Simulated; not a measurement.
# Mn2Au2Sb2, PBE: a self-consistent calculation at fixed positions

Program: an electronic-structure code (development build), plane waves with its own PAW datasets. The cell is a slab in vacuum. It was generated, and needn't be a real material.

## Input

Lengths are in Å, energies in eV and positions fractional. Keys for the starting density, mixing and convergence are left out.

```yaml
crystal:
  lattice:
    - [4.530552, 0.0, 0.0]
    - [2.272465, -3.917362, 0.0]
    - [0.0, 0.0, 16.888734]
  atoms:
    - { symbol: Mn, position: [0.631892, 0.634945, 0.075333] }
    - { symbol: Mn, position: [0.013229, 0.907724, 0.304858] }
    - { symbol: Au, position: [0.31471, 0.282673, 0.014782] }
    - { symbol: Au, position: [0.677178, 0.627691, 0.252433] }
    - { symbol: Sb, position: [0.393106, 0.296618, 0.189751] }
    - { symbol: Sb, position: [0.577242, 0.726686, 0.412138] }
kpoints:
  mp_grid: { grid: [5, 5, 1], shift: [0.0, 0.0, 0.0] }
magnetization:
  spin_polarized: false
scf:
  occupations: { method: fermi_dirac }
  lower_state_search: "off"
hamiltonian:
  pseudopotentials: { kind: paw }
  xc: pbe
basis:
  ecutwfc: 420
```

## Result

- Free energy: -47057.7099 eV per cell, -7842.9516 eV per atom (its zero depends on the PAW datasets)
- Energy extrapolated to zero smearing: -47057.3892 eV per cell
- Valence electrons: 98
- k-points at the start of the run: 13
- Spin: not polarised

Electrons near each atom are the smooth valence density's integral over a sphere (radii in Å: Mn 1.40, Au 1.40, Sb 1.40). The spheres may overlap, only waves up to 11 Å⁻¹ are summed, and the values aren't ionic charges.

| Atom | Electrons |
|---|---|
| Mn 1 | 13.90 |
| Mn 2 | 14.07 |
| Au 3 | 17.68 |
| Au 4 | 17.97 |
| Sb 5 | 13.01 |
| Sb 6 | 12.90 |

Long-wave Fourier components of the smooth valence density, as its integral over the cell times exp(-iG·r), in electrons:

| h k l | d, Å | Re | Im |
|---|---|---|---|
| 0 0 1 | 16.889 | 19.4 | -62.4 |
| 0 0 2 | 8.444 | -6.76 | -2.31 |
| 0 0 3 | 5.630 | 19.7 | -1.75 |
| 0 0 4 | 4.222 | 20.7 | -9.84 |
| 1 1 0 | 3.925 | -14.6 | -11.4 |
| 1 0 0 | 3.919 | -25.7 | 5.74 |
| 0 1 0 | 3.917 | -15.2 | 12.0 |
| 1 1 1 | 3.823 | -22.8 | 9.96 |
| 1 1 -1 | 3.823 | -5.81 | 5.87 |
| 1 0 1 | 3.817 | -0.77 | 0.24 |
| 1 0 -1 | 3.817 | -22.3 | -23.2 |
| 0 1 1 | 3.816 | 2.26 | -12.8 |
| 0 1 -1 | 3.816 | -27.6 | -28.5 |
| 1 1 2 | 3.559 | -9.36 | 7.08 |

This state isn't known to be the ground state.
